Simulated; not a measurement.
# Mn4Dy2Li2, PBE +U: a self-consistent calculation at fixed positions

Program: an electronic-structure code (development build), plane waves with its own PAW datasets. The cell is a known structure type with other elements put in, at an estimated volume. It was generated, and needn't be a real material.

## Input

Lengths are in Å, energies in eV and positions fractional. Keys for the starting density, mixing and convergence are left out.

```yaml
crystal:
  lattice:
    - [3.91572, 0.0, 0.0]
    - [1.9578605, -7.95829468, 0.0]
    - [0.0, 0.0, -3.9853136]
  atoms:
    - { symbol: Mn, position: [0.459, 0.082, 0.75], spin: 4.5 }
    - { symbol: Mn, position: [0.541, 0.918, 0.25], spin: 4.5 }
    - { symbol: Dy, position: [0.099, 0.802, 0.75], spin: 5.0 }
    - { symbol: Dy, position: [0.901, 0.198, 0.25], spin: 5.0 }
    - { symbol: Mn, position: [0.754, 0.492, 0.75], spin: 4.5 }
    - { symbol: Mn, position: [0.246, 0.508, 0.25], spin: 4.5 }
    - { symbol: Li, position: [0.316, 0.368, 0.75] }
    - { symbol: Li, position: [0.684, 0.632, 0.25] }
kpoints:
  mp_grid: { grid: [5, 3, 5], shift: [0.5, 0.0, 0.0] }
magnetization:
  spin_polarized: true
scf:
  occupations: { method: fermi_dirac }
hamiltonian:
  pseudopotentials: { kind: paw }
  xc: pbe
  hubbard:
    projectors: all-electron-ortho-atomic
    sites:
      - { species: Dy, l: f, u_eff: 2.8 }
      - { species: Mn, l: d, u_eff: 1.07 }
basis:
  ecutwfc: 420
```

## Result

- Free energy: -37207.1935 eV per cell, -4650.8992 eV per atom (its zero depends on the PAW datasets)
- Energy extrapolated to zero smearing: -37207.1025 eV per cell
- Valence electrons: 106
- k-points at the start of the run: 38 (the crystal's symmetry wasn't imposed)
- Spin: collinear
- Total spin moment of the cell: about 1.9 μB

Electrons near each atom are the smooth valence density's integral over a sphere (radii in Å: Mn 1.40, Dy 1.40, Li 1.40). The spheres may overlap, only waves up to 11 Å⁻¹ are summed, and the values aren't ionic charges. The spin moments are the program's own, from other spheres that don't overlap.

| Atom | Electrons | Spin moment, μB |
|---|---|---|
| Mn 1 | 14.56 | 3.04 |
| Mn 2 | 14.56 | 3.04 |
| Dy 3 | 17.88 | -5.30 |
| Dy 4 | 17.88 | -5.30 |
| Mn 5 | 14.41 | 3.11 |
| Mn 6 | 14.41 | 3.11 |
| Li 7 | 3.85 | 0.00 |
| Li 8 | 3.85 | 0.00 |

Long-wave Fourier components of the smooth valence density, as its integral over the cell times exp(-iG·r), in electrons:

| h k l | d, Å | Re | Im |
|---|---|---|---|
| 0 1 0 | 7.958 | 4.46 | 0.00 |
| 0 2 0 | 3.979 | 12.2 | 0.00 |
| 1 1 0 | 3.802 | -0.33 | 0.00 |
| 1 0 0 | 3.802 | -0.32 | 0.00 |
| 0 1 1 | 3.563 | -11.1 | 0.00 |
| 0 1 -1 | 3.563 | 11.1 | 0.00 |
| 1 2 0 | 3.151 | -20.8 | 0.00 |
| 1 -1 0 | 3.151 | -20.8 | 0.00 |
| 0 2 1 | 2.816 | -3.06 | 0.00 |
| 0 2 -1 | 2.816 | 3.06 | 0.00 |
| 1 1 1 | 2.751 | -2.38 | 0.00 |
| 1 1 -1 | 2.751 | 2.38 | 0.00 |
| 1 0 1 | 2.751 | 2.38 | 0.00 |
| 1 0 -1 | 2.751 | -2.38 | 0.00 |

This state isn't known to be the ground state. An open f shell has many self-consistent states, and a run often ends in a higher one.
